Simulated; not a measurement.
# Tl4Pb2Hf2S8, r2SCAN: a self-consistent calculation at fixed positions

Program: an electronic-structure code (development build), plane waves with its own PAW datasets. The cell matches entry 4337051 of the Crystallography Open Database, at 0.997 times its volume per atom.

## Input

Lengths are in Å, energies in eV and positions fractional. Keys for the starting density, mixing and convergence are left out.

```yaml
crystal:
  lattice:
    - [0.0, 8.215972, 0.0]
    - [7.725791, -4.107986, 0.0]
    - [2.211416, 0.0, -6.327203]
  atoms:
    - { symbol: Tl, position: [0.62371, 0.49846, 0.76947] }
    - { symbol: Tl, position: [0.12525, 0.50154, 0.73053] }
    - { symbol: Tl, position: [0.37629, 0.50154, 0.23053] }
    - { symbol: Tl, position: [0.87475, 0.49846, 0.26947] }
    - { symbol: Pb, position: [0.62321, 0.0, 0.75] }
    - { symbol: Pb, position: [0.37679, 0.0, 0.25] }
    - { symbol: Hf, position: [0.12089, 0.0, 0.75] }
    - { symbol: Hf, position: [0.87911, 0.0, 0.25] }
    - { symbol: S, position: [0.1977, 0.1916, 0.9972] }
    - { symbol: S, position: [0.0061, 0.8084, 0.5028] }
    - { symbol: S, position: [0.8023, 0.8084, 0.0028] }
    - { symbol: S, position: [0.9939, 0.1916, 0.4972] }
    - { symbol: S, position: [0.4434, 0.2138, 0.5362] }
    - { symbol: S, position: [0.2296, 0.7862, 0.9638] }
    - { symbol: S, position: [0.5566, 0.7862, 0.4638] }
    - { symbol: S, position: [0.7704, 0.2138, 0.0362] }
kpoints:
  mp_grid: { grid: [3, 3, 3], shift: [0.0, 0.5, 0.0] }
magnetization:
  spin_polarized: false
scf:
  occupations: { method: fermi_dirac }
  lower_state_search: "off"
hamiltonian:
  pseudopotentials: { kind: paw }
  xc: r2scan
basis:
  ecutwfc: 500
```

## Result

- Free energy: -108405.5753 eV per cell, -6775.3485 eV per atom (its zero depends on the PAW datasets)
- Energy extrapolated to zero smearing: -108405.5751 eV per cell
- Valence electrons: 180
- k-points at the start of the run: 10
- Spin: not polarised

Electrons near each atom are the smooth valence density's integral over a sphere (radii in Å: Tl 1.40, Pb 1.40, Hf 1.40, S 1.32). The spheres may overlap, only waves up to 11 Å⁻¹ are summed, and the values aren't ionic charges.

| Atom | Electrons |
|---|---|
| Tl 1 | 11.17 |
| Tl 2 | 11.17 |
| Tl 3 | 11.17 |
| Tl 4 | 11.17 |
| Pb 5 | 11.86 |
| Pb 6 | 11.86 |
| Hf 7 | 23.89 |
| Hf 8 | 23.89 |
| S 9 | 5.42 |
| S 10 | 5.42 |
| S 11 | 5.42 |
| S 12 | 5.42 |
| S 13 | 5.35 |
| S 14 | 5.35 |
| S 15 | 5.35 |
| S 16 | 5.35 |

Long-wave Fourier components of the smooth valence density, as its integral over the cell times exp(-iG·r), in electrons:

| h k l | d, Å | Re | Im |
|---|---|---|---|
| 0 1 0 | 7.293 | 38.9 | 0.00 |
| 1 0 0 | 7.159 | 22.2 | 0.00 |
| 1 -1 0 | 7.159 | 22.2 | 0.00 |
| 1 0 1 | 5.175 | 18.2 | 0.00 |
| 1 -1 -1 | 5.175 | -18.2 | 0.00 |
| 1 0 -1 | 4.400 | -17.9 | 0.00 |
| 1 -1 1 | 4.400 | 17.9 | 0.00 |
| 1 1 0 | 4.184 | 16.8 | 0.00 |
| 1 -2 0 | 4.184 | 16.8 | 0.00 |
| 2 -1 0 | 4.108 | -0.59 | 0.00 |
| 1 1 1 | 4.061 | 18.7 | 0.00 |
| 1 -2 -1 | 4.061 | -18.7 | 0.00 |
| 0 2 0 | 3.647 | 66.2 | 0.00 |
| 2 0 0 | 3.579 | 2.51 | 0.00 |

This state isn't known to be the ground state.
